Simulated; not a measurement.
# GdSe, PBE: a self-consistent calculation at fixed positions

Program: an electronic-structure code (development build), plane waves with its own PAW datasets. The cell is a known structure type with other elements put in, at an estimated volume. It was generated, and needn't be a real material.

## Input

Lengths are in Å, energies in eV and positions fractional. Keys for the starting density, mixing and convergence are left out.

```yaml
crystal:
  lattice:
    - [0.0, 3.065633, 3.065633]
    - [3.065633, 0.0, 3.065633]
    - [3.065633, 3.065633, 0.0]
  atoms:
    - { symbol: Gd, position: [0.5, 0.5, 0.5] }
    - { symbol: Se, position: [0.0, 0.0, 0.0] }
kpoints:
  mp_grid: { grid: [5, 5, 5], shift: [0.0, 0.0, 0.0] }
magnetization:
  spin_polarized: false
scf:
  occupations: { method: fermi_dirac, width: 0.0507 }
  lower_state_search: "off"
hamiltonian:
  pseudopotentials: { kind: paw }
  xc: pbe
basis:
  ecutwfc: 420
```

## Result

- Free energy: -14797.8944 eV per cell, -7398.9472 eV per atom (its zero depends on the PAW datasets)
- Energy extrapolated to zero smearing: -14797.7481 eV per cell
- Valence electrons: 34
- k-points at the start of the run: 10
- Spin: not polarised

Electrons near each atom are the smooth valence density's integral over a sphere (radii in Å: Gd 1.40, Se 1.40). The spheres may overlap, only waves up to 11 Å⁻¹ are summed, and the values aren't ionic charges.

| Atom | Electrons |
|---|---|
| Gd 1 | 15.75 |
| Se 2 | 15.09 |

Long-wave Fourier components of the smooth valence density, as its integral over the cell times exp(-iG·r), in electrons:

| h k l | d, Å | Re | Im |
|---|---|---|---|
| 0 0 1 | 3.540 | 0.10 | 0.00 |
| 0 1 0 | 3.540 | 0.10 | 0.00 |
| 1 0 0 | 3.540 | 0.10 | 0.00 |
| 1 1 1 | 3.540 | 0.10 | 0.00 |
| 0 1 1 | 3.066 | 21.8 | 0.00 |
| 1 0 1 | 3.066 | 21.8 | 0.00 |
| 1 1 0 | 3.066 | 21.8 | 0.00 |
| 0 1 -1 | 2.168 | 15.9 | 0.00 |
| 1 0 -1 | 2.168 | 15.9 | 0.00 |
| 1 1 2 | 2.168 | 15.9 | 0.00 |
| 1 2 1 | 2.168 | 15.9 | 0.00 |
| 1 -1 0 | 2.168 | 15.9 | 0.00 |
| 2 1 1 | 2.168 | 15.9 | 0.00 |
| 0 1 2 | 1.849 | 1.22 | 0.00 |

A later search on this cell and these settings reached a state 19 meV per atom lower, so the state above isn't the ground state.
